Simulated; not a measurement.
# CsCrP2S7, PBE: a self-consistent calculation at fixed positions

Program: an electronic-structure code (development build), plane waves with its own PAW datasets. The cell is a slab in vacuum. It was generated, and needn't be a real material.

## Input

Lengths are in Å, energies in eV and positions fractional. Keys for the starting density, mixing and convergence are left out.

```yaml
crystal:
  lattice:
    - [6.784734, 0.0, 0.0]
    - [0.648773, -6.608341, 0.0]
    - [0.0, 0.0, 22.68601453]
  atoms:
    - { symbol: Cs, position: [0.036693, 0.009585, 0.49803177] }
    - { symbol: Cr, position: [0.498464, 0.51306, 0.3873784] }
    - { symbol: P, position: [0.624209, 0.560729, 0.50614549] }
    - { symbol: P, position: [0.487595, 0.900293, 0.62297265] }
    - { symbol: S, position: [0.789004, 0.593253, 0.43657101] }
    - { symbol: S, position: [0.294923, 0.156977, 0.62531982] }
    - { symbol: S, position: [0.369097, 0.45286, 0.47995652] }
    - { symbol: S, position: [0.670764, 0.146181, 0.38331098] }
    - { symbol: S, position: [0.773339, 0.420806, 0.57276023] }
    - { symbol: S, position: [0.291615, 0.814973, 0.37468018] }
    - { symbol: S, position: [0.539537, 0.889165, 0.52796202] }
kpoints:
  mp_grid: { grid: [3, 3, 1], shift: [0.5, 0.0, 0.0] }
magnetization:
  spin_polarized: false
scf:
  occupations: { method: methfessel_paxton, width: 0.1272 }
  lower_state_search: "off"
hamiltonian:
  pseudopotentials: { kind: paw }
  xc: pbe
efield:
  axis: 3
  dipole_correction: true
basis:
  ecutwfc: 420
```

## Result

- Free energy: -16873.8020 eV per cell, -1533.9820 eV per atom (its zero depends on the PAW datasets)
- Energy extrapolated to zero smearing: -16873.7936 eV per cell
- Valence electrons: 75
- k-points at the start of the run: 5
- Spin: not polarised

Electrons near each atom are the smooth valence density's integral over a sphere (radii in Å: Cs 1.40, Cr 1.40, P 1.39, S 1.32). The spheres may overlap, only waves up to 11 Å⁻¹ are summed, and the values aren't ionic charges.

| Atom | Electrons |
|---|---|
| Cs 1 | 6.69 |
| Cr 2 | 13.11 |
| P 3 | 5.64 |
| P 4 | 4.48 |
| S 5 | 5.51 |
| S 6 | 5.26 |
| S 7 | 5.45 |
| S 8 | 4.95 |
| S 9 | 5.40 |
| S 10 | 5.04 |
| S 11 | 5.34 |

Long-wave Fourier components of the smooth valence density, as its integral over the cell times exp(-iG·r), in electrons:

| h k l | d, Å | Re | Im |
|---|---|---|---|
| 0 0 1 | 22.686 | -62.9 | -8.89 |
| 0 0 2 | 11.343 | 33.7 | 13.2 |
| 0 0 3 | 7.562 | -3.64 | -11.0 |
| 1 0 0 | 6.752 | -24.3 | 3.02 |
| 0 1 0 | 6.608 | -7.74 | 2.80 |
| 1 0 1 | 6.472 | 20.5 | 2.27 |
| 1 0 -1 | 6.472 | 16.6 | -10.1 |
| 0 1 1 | 6.345 | 11.2 | 6.47 |
| 0 1 -1 | 6.345 | 3.14 | -12.0 |
| 1 0 2 | 5.802 | -7.33 | -3.71 |
| 1 0 -2 | 5.802 | -2.57 | 14.7 |
| 0 1 2 | 5.710 | -10.7 | -11.3 |
| 0 1 -2 | 5.710 | 0.71 | 16.7 |
| 0 0 4 | 5.671 | -13.0 | 3.68 |

This state isn't known to be the ground state.
